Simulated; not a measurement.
# Mg2Cu4Sn2S8, a composed functional: a self-consistent calculation at fixed positions

Program: an electronic-structure code (development build), plane waves with its own PAW datasets. The cell is a known structure type with other elements put in, at an estimated volume. It was generated, and needn't be a real material.

## Input

Lengths are in Å, energies in eV and positions fractional. Keys for the starting density, mixing and convergence are left out.

```yaml
crystal:
  lattice:
    - [7.679907, 0.0, 0.0]
    - [0.0, 6.550745, 0.0]
    - [0.0, 0.0, 6.259154]
  atoms:
    - { symbol: Mg, position: [0.0, 0.6609, 0.4996] }
    - { symbol: Mg, position: [0.5, 0.3391, 0.9996] }
    - { symbol: Cu, position: [0.25186, 0.17587, 0.49469] }
    - { symbol: Cu, position: [0.24814, 0.82413, 0.99469] }
    - { symbol: Cu, position: [0.74814, 0.17587, 0.49469] }
    - { symbol: Cu, position: [0.75186, 0.82413, 0.99469] }
    - { symbol: Sn, position: [0.0, 0.32461, 0.0008] }
    - { symbol: Sn, position: [0.5, 0.67539, 0.5008] }
    - { symbol: S, position: [0.2345, 0.1606, 0.1266] }
    - { symbol: S, position: [0.2655, 0.8394, 0.6266] }
    - { symbol: S, position: [0.7655, 0.1606, 0.1266] }
    - { symbol: S, position: [0.7345, 0.8394, 0.6266] }
    - { symbol: S, position: [0.0, 0.3117, 0.6455] }
    - { symbol: S, position: [0.5, 0.6883, 0.1455] }
    - { symbol: S, position: [0.0, 0.6487, 0.1116] }
    - { symbol: S, position: [0.5, 0.3513, 0.6116] }
kpoints:
  mp_grid: { grid: [3, 3, 3], shift: [0.0, 0.0, 0.0] }
magnetization:
  spin_polarized: false
scf:
  occupations: { method: fermi_dirac }
  lower_state_search: "off"
hamiltonian:
  pseudopotentials: { kind: paw }
  xc:
    exchange: { pbe: { weight: 1.0, kappa: 0.924, mu: 0.159 } }
    correlation: { pbe: { weight: 1.0, beta: 0.09 } }
basis:
  ecutwfc: 420
```

## Result

- Free energy: -49252.7837 eV per cell, -3078.2990 eV per atom (its zero depends on the PAW datasets)
- Energy extrapolated to zero smearing: -49252.7834 eV per cell
- Valence electrons: 172
- k-points at the start of the run: 8
- Spin: not polarised

Electrons near each atom are the smooth valence density's integral over a sphere (radii in Å: Mg 1.40, Cu 1.40, Sn 1.40, S 1.32). The spheres may overlap, only waves up to 11 Å⁻¹ are summed, and the values aren't ionic charges.

| Atom | Electrons |
|---|---|
| Mg 1 | 9.08 |
| Mg 2 | 9.08 |
| Cu 3 | 18.69 |
| Cu 4 | 18.69 |
| Cu 5 | 18.69 |
| Cu 6 | 18.69 |
| Sn 7 | 12.94 |
| Sn 8 | 12.94 |
| S 9 | 5.56 |
| S 10 | 5.56 |
| S 11 | 5.56 |
| S 12 | 5.56 |
| S 13 | 5.59 |
| S 14 | 5.59 |
| S 15 | 5.59 |
| S 16 | 5.59 |

Long-wave Fourier components of the smooth valence density, as its integral over the cell times exp(-iG·r), in electrons:

| h k l | d, Å | Re | Im |
|---|---|---|---|
| 0 1 0 | 6.551 | 12.5 | 0.00 |
| 1 1 0 | 4.984 | 0.00 | -7.24 |
| 1 -1 0 | 4.984 | 0.00 | 7.24 |
| 1 0 1 | 4.852 | 8.40 | -0.06 |
| 1 0 -1 | 4.852 | 8.40 | 0.06 |
| 0 1 1 | 4.526 | -1.65 | 26.9 |
| 0 1 -1 | 4.526 | 1.65 | 26.9 |
| 1 1 1 | 3.899 | -1.27 | 0.11 |
| 1 1 -1 | 3.899 | -1.27 | -0.11 |
| 1 -1 1 | 3.899 | -1.27 | 0.11 |
| 1 -1 -1 | 3.899 | -1.27 | -0.11 |
| 2 0 0 | 3.840 | -29.0 | 0.00 |
| 2 1 0 | 3.313 | -55.5 | 0.00 |
| 2 -1 0 | 3.313 | -55.5 | 0.00 |

This state isn't known to be the ground state.
